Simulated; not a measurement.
# O8Cs4Sn2Li2, PBE: a self-consistent calculation at fixed positions

Program: an electronic-structure code (development build), plane waves with its own PAW datasets. The cell is a known structure type with other elements put in, at an estimated volume. It was generated, and needn't be a real material.

## Input

Lengths are in Å, energies in eV and positions fractional. Keys for the starting density, mixing and convergence are left out.

```yaml
crystal:
  lattice:
    - [5.984974, 0.0, 0.0]
    - [2.992487, -6.138512, 0.0]
    - [0.0, 0.0, -8.225827]
  atoms:
    - { symbol: O, position: [0.3648, 0.2704, 0.3687] }
    - { symbol: O, position: [0.6352, 0.7296, 0.8687] }
    - { symbol: Cs, position: [0.3953, 0.2094, 0.0] }
    - { symbol: Cs, position: [0.6047, 0.7906, 0.5] }
    - { symbol: O, position: [0.1687, 0.6626, 0.5136] }
    - { symbol: O, position: [0.8313, 0.3374, 0.0136] }
    - { symbol: Sn, position: [0.3031, 0.3938, 0.5543] }
    - { symbol: Sn, position: [0.6969, 0.6062, 0.0543] }
    - { symbol: Li, position: [0.7932, 0.4136, 0.7661] }
    - { symbol: Li, position: [0.2068, 0.5864, 0.2661] }
    - { symbol: O, position: [0.1039, 0.3212, 0.6587] }
    - { symbol: O, position: [0.8961, 0.6788, 0.1587] }
    - { symbol: O, position: [0.5749, 0.3212, 0.6587] }
    - { symbol: O, position: [0.4251, 0.6788, 0.1587] }
    - { symbol: Cs, position: [0.9357, 0.1286, 0.3484] }
    - { symbol: Cs, position: [0.0643, 0.8714, 0.8484] }
kpoints:
  mp_grid: { grid: [4, 3, 3], shift: [0.0, 0.5, 0.0] }
magnetization:
  spin_polarized: false
scf:
  occupations: { method: fermi_dirac }
  lower_state_search: "off"
hamiltonian:
  pseudopotentials: { kind: paw }
  xc: pbe
basis:
  ecutwfc: 420
```

## Result

- Free energy: -39672.1539 eV per cell, -2479.5096 eV per atom (its zero depends on the PAW datasets)
- Energy extrapolated to zero smearing: -39671.9184 eV per cell
- Valence electrons: 118
- k-points at the start of the run: 14
- Spin: not polarised

Electrons near each atom are the smooth valence density's integral over a sphere (radii in Å: O 0.95, Cs 1.40, Sn 1.40, Li 1.40). The spheres may overlap, only waves up to 11 Å⁻¹ are summed, and the values aren't ionic charges.

| Atom | Electrons |
|---|---|
| O 1 | 5.83 |
| O 2 | 5.83 |
| Cs 3 | 6.70 |
| Cs 4 | 6.70 |
| O 5 | 5.86 |
| O 6 | 5.86 |
| Sn 7 | 15.42 |
| Sn 8 | 15.42 |
| Li 9 | 3.61 |
| Li 10 | 3.61 |
| O 11 | 5.82 |
| O 12 | 5.82 |
| O 13 | 5.82 |
| O 14 | 5.82 |
| Cs 15 | 6.70 |
| Cs 16 | 6.70 |

Long-wave Fourier components of the smooth valence density, as its integral over the cell times exp(-iG·r), in electrons:

| h k l | d, Å | Re | Im |
|---|---|---|---|
| 0 1 0 | 6.138 | -27.7 | 0.00 |
| 1 0 0 | 5.380 | -7.52 | 0.00 |
| 1 1 0 | 5.380 | -7.52 | 0.00 |
| 0 1 1 | 4.920 | 8.14 | 15.0 |
| 0 1 -1 | 4.920 | -8.14 | 15.0 |
| 1 0 1 | 4.502 | 1.75 | 26.1 |
| 1 0 -1 | 4.502 | -1.75 | 26.1 |
| 1 1 1 | 4.502 | -1.75 | -26.1 |
| 1 1 -1 | 4.502 | 1.75 | -26.1 |
| 0 0 2 | 4.113 | 18.5 | -13.2 |
| 0 1 2 | 3.417 | -8.71 | 20.6 |
| 0 1 -2 | 3.417 | -8.71 | -20.6 |
| 1 2 0 | 3.378 | 17.5 | 0.00 |
| 1 -1 0 | 3.378 | 17.5 | 0.00 |

This state isn't known to be the ground state.
